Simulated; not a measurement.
# Zr2N2Cl2, Hartree-Fock: a self-consistent calculation at fixed positions

Program: an electronic-structure code (development build), plane waves with its own PAW datasets. The cell is a known structure type with other elements put in, then strained and with its atoms displaced. It was generated, and needn't be a real material.

## Input

Lengths are in Å, energies in eV and positions fractional. Keys for the starting density, mixing and convergence are left out.

```yaml
crystal:
  lattice:
    - [3.902476, -0.01718, 0.030169]
    - [-0.014947, 3.444518, 0.026689]
    - [0.063775, 0.064849, 8.665727]
  atoms:
    - { symbol: Zr, position: [0.993048, 0.532077, 0.110434] }
    - { symbol: Zr, position: [0.503652, 0.980288, 0.901065] }
    - { symbol: "N", position: [0.018116, 0.988109, 0.971703] }
    - { symbol: "N", position: [0.489879, 0.498068, 0.020723] }
    - { symbol: Cl, position: [0.020563, 0.01466, 0.348443] }
    - { symbol: Cl, position: [0.506502, 0.530942, 0.648789] }
kpoints:
  mp_grid: { grid: [3, 3, 1], shift: [0, 0, 0] }
magnetization:
  spin_polarized: false
scf:
  occupations: { method: fermi_dirac }
hamiltonian:
  pseudopotentials: { kind: paw }
  xc: hf
basis:
  ecutwfc: 420
```

## Result

The hybrid ran on the mesh above. Its free energy and density were then corrected to a 5×5×2 mesh, by adding the change that a PBE run showed between the two meshes.

- Free energy: -11170.2950 eV per cell, -1861.7158 eV per atom (its zero depends on the PAW datasets)
- Valence electrons: 48
- k-points at the start of the run: 5
- Spin: not polarised

Electrons near each atom are the smooth valence density's integral over a sphere (radii in Å: Zr 1.40, N 1.02, Cl 1.28). The spheres may overlap, only waves up to 11 Å⁻¹ are summed, and the values aren't ionic charges.

| Atom | Electrons |
|---|---|
| Zr 1 | 10.24 |
| Zr 2 | 10.48 |
| N 3 | 5.40 |
| N 4 | 5.42 |
| Cl 5 | 6.28 |
| Cl 6 | 6.27 |

Long-wave Fourier components of the smooth valence density, as the integral over the cell of the density times exp(-iG·r), in electrons:

| h k l | d, Å | Re | Im |
|---|---|---|---|
| 0 0 1 | 8.664 | 18.8 | -0.38 |
| 0 0 2 | 4.332 | 9.43 | 0.00 |
| 1 0 0 | 3.902 | -0.08 | -0.70 |
| 1 0 1 | 3.578 | -0.73 | -14.3 |
| 1 0 -1 | 3.538 | 0.20 | 13.8 |
| 0 1 0 | 3.444 | 0.13 | 2.85 |
| 0 1 1 | 3.217 | -0.32 | 3.85 |
| 0 1 -1 | 3.184 | 0.96 | -0.64 |
| 1 0 2 | 2.921 | -0.32 | -2.70 |
| 0 0 3 | 2.888 | 8.72 | 1.10 |
| 1 0 -2 | 2.878 | -1.74 | 1.95 |
| 0 1 2 | 2.716 | 1.60 | 18.0 |
| 0 1 -2 | 2.676 | -0.60 | -16.5 |
| 1 -1 0 | 2.594 | 2.40 | -0.58 |

This state isn't known to be the ground state.
